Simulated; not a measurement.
# Ag6Se4Rb2, RPBE: a self-consistent calculation at fixed positions

Program: an electronic-structure code (development build), plane waves with its own PAW datasets. The cell is strained, with displaced atoms. It was generated, and needn't be a real material.

## Input

Lengths are in Å, energies in eV and positions fractional. Keys for the starting density, mixing and convergence are left out.

```yaml
crystal:
  lattice:
    - [0.047743, 4.504124, -0.002293]
    - [8.281266, -2.161852, -0.061464]
    - [3.64138, 0.043102, -7.914367]
  atoms:
    - { symbol: Ag, position: [0.069321, 0.102142, 0.608009] }
    - { symbol: Ag, position: [0.955792, 0.889164, 0.395546] }
    - { symbol: Se, position: [0.517169, 0.057196, 0.777092] }
    - { symbol: Se, position: [0.481673, 0.945998, 0.22845] }
    - { symbol: Ag, position: [0.594074, 0.181265, 0.362478] }
    - { symbol: Ag, position: [0.393753, 0.81932, 0.631143] }
    - { symbol: Ag, position: [0.68895, 0.384821, 0.557276] }
    - { symbol: Ag, position: [0.285295, 0.614226, 0.433912] }
    - { symbol: Se, position: [0.180802, 0.394358, 0.304857] }
    - { symbol: Se, position: [0.80186, 0.597691, 0.702496] }
    - { symbol: Rb, position: [0.165213, 0.275885, 0.9625] }
    - { symbol: Rb, position: [0.871709, 0.734099, 0.04865] }
kpoints:
  mp_grid: { grid: [4, 3, 3], shift: [0.0, 0.5, 0.5] }
magnetization:
  spin_polarized: false
scf:
  occupations: { method: fermi_dirac, width: 0.0438 }
  lower_state_search: "off"
hamiltonian:
  pseudopotentials: { kind: paw }
  xc: rpbe
basis:
  ecutwfc: 420
```

## Result

- Free energy: -74044.4508 eV per cell, -6170.3709 eV per atom (its zero depends on the PAW datasets)
- Energy extrapolated to zero smearing: -74044.4507 eV per cell
- Valence electrons: 196
- k-points at the start of the run: 19
- Spin: not polarised

Electrons near each atom are the smooth valence density's integral over a sphere (radii in Å: Ag 1.40, Se 1.40, Rb 1.40). The spheres may overlap, only waves up to 11 Å⁻¹ are summed, and the values aren't ionic charges.

| Atom | Electrons |
|---|---|
| Ag 1 | 18.08 |
| Ag 2 | 18.10 |
| Se 3 | 15.08 |
| Se 4 | 15.09 |
| Ag 5 | 18.03 |
| Ag 6 | 18.01 |
| Ag 7 | 18.12 |
| Ag 8 | 18.12 |
| Se 9 | 15.04 |
| Se 10 | 15.01 |
| Rb 11 | 7.47 |
| Rb 12 | 7.47 |

Long-wave Fourier components of the smooth valence density, as its integral over the cell times exp(-iG·r), in electrons:

| h k l | d, Å | Re | Im |
|---|---|---|---|
| 0 0 1 | 7.887 | -74.4 | -1.43 |
| 0 1 0 | 7.518 | 18.1 | -0.17 |
| 0 1 1 | 7.171 | -1.44 | -0.27 |
| 0 1 -1 | 4.560 | 7.09 | -0.84 |
| 1 0 0 | 4.337 | -14.5 | -4.38 |
| 0 1 2 | 4.330 | -7.20 | -0.96 |
| 1 -1 0 | 4.292 | -20.6 | -6.03 |
| 0 2 1 | 4.145 | 22.6 | 0.95 |
| 1 0 1 | 4.015 | -12.2 | 0.76 |
| 1 -1 -1 | 3.976 | -12.9 | 0.08 |
| 0 0 2 | 3.943 | -10.5 | 1.99 |
| 0 2 0 | 3.759 | 7.66 | 1.08 |
| 1 0 -1 | 3.617 | 15.1 | 3.96 |
| 1 -1 1 | 3.592 | 27.4 | 5.15 |

This state isn't known to be the ground state.
